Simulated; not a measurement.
# B2Ce, a composed functional: a self-consistent calculation at fixed positions

Program: an electronic-structure code (development build), plane waves with its own PAW datasets. The cell is a known structure type with other elements put in, then strained and with its atoms displaced. It was generated, and needn't be a real material.

## Input

Lengths are in Å, energies in eV and positions fractional. Keys for the starting density, mixing and convergence are left out.

```yaml
crystal:
  lattice:
    - [3.410477, 0.0183, -0.029539]
    - [-1.68939, 2.902551, 0.011473]
    - [-0.034849, -0.004491, 4.035766]
  atoms:
    - { symbol: B, position: [0.33022, 0.661015, 0.510492] }
    - { symbol: B, position: [0.647284, 0.313697, 0.486525] }
    - { symbol: Ce, position: [0.996412, 0.9995, 0.020965], spin: 1.0 }
kpoints:
  mp_grid: { grid: [6, 6, 5], shift: [0, 0, 0] }
magnetization:
  spin_polarized: true
scf:
  occupations: { method: fermi_dirac }
hamiltonian:
  pseudopotentials: { kind: paw }
  xc:
    exchange: pbe
    correlation: pbe
    exx: { coeff: 0.156, omega: 0.102 }
basis:
  ecutwfc: 420
```

## Result

- Free energy: -6890.6164 eV per cell, -2296.8721 eV per atom (its zero depends on the PAW datasets)
- Energy extrapolated to zero smearing: -6890.5970 eV per cell
- Valence electrons: 18
- k-points at the start of the run: 92
- Spin: collinear, with every site's spin moment under 0.01 μB

Electrons near each atom are the smooth valence density's integral over a sphere (radii in Å: B 1.15, Ce 1.40). The spheres may overlap, only waves up to 11 Å⁻¹ are summed, and the values aren't ionic charges.

| Atom | Electrons |
|---|---|
| B 1 | 2.84 |
| B 2 | 2.85 |
| Ce 3 | 9.43 |

Long-wave Fourier components of the smooth valence density, as its integral over the cell times exp(-iG·r), in electrons:

| h k l | d, Å | Re | Im |
|---|---|---|---|
| 0 0 1 | 4.035 | 2.81 | -0.96 |
| 1 0 0 | 2.957 | 2.81 | -0.01 |
| 1 -1 0 | 2.929 | 2.90 | 0.10 |
| 0 1 0 | 2.912 | 2.96 | -0.09 |
| 1 0 -1 | 2.403 | 3.52 | 0.46 |
| 1 -1 -1 | 2.386 | 3.61 | 0.37 |
| 1 0 1 | 2.367 | 3.62 | -0.18 |
| 0 1 -1 | 2.364 | 3.46 | 0.40 |
| 0 1 1 | 2.359 | 3.17 | -0.25 |
| 1 -1 1 | 2.355 | 3.23 | -0.27 |
| 0 0 2 | 2.018 | 2.23 | -0.36 |
| 2 -1 0 | 1.705 | 0.69 | 0.04 |
| 1 1 0 | 1.695 | 0.62 | 0.06 |
| 1 0 -2 | 1.679 | 0.21 | 0.10 |

This state isn't known to be the ground state. An open f shell has many self-consistent states, and a run often ends in a higher one.
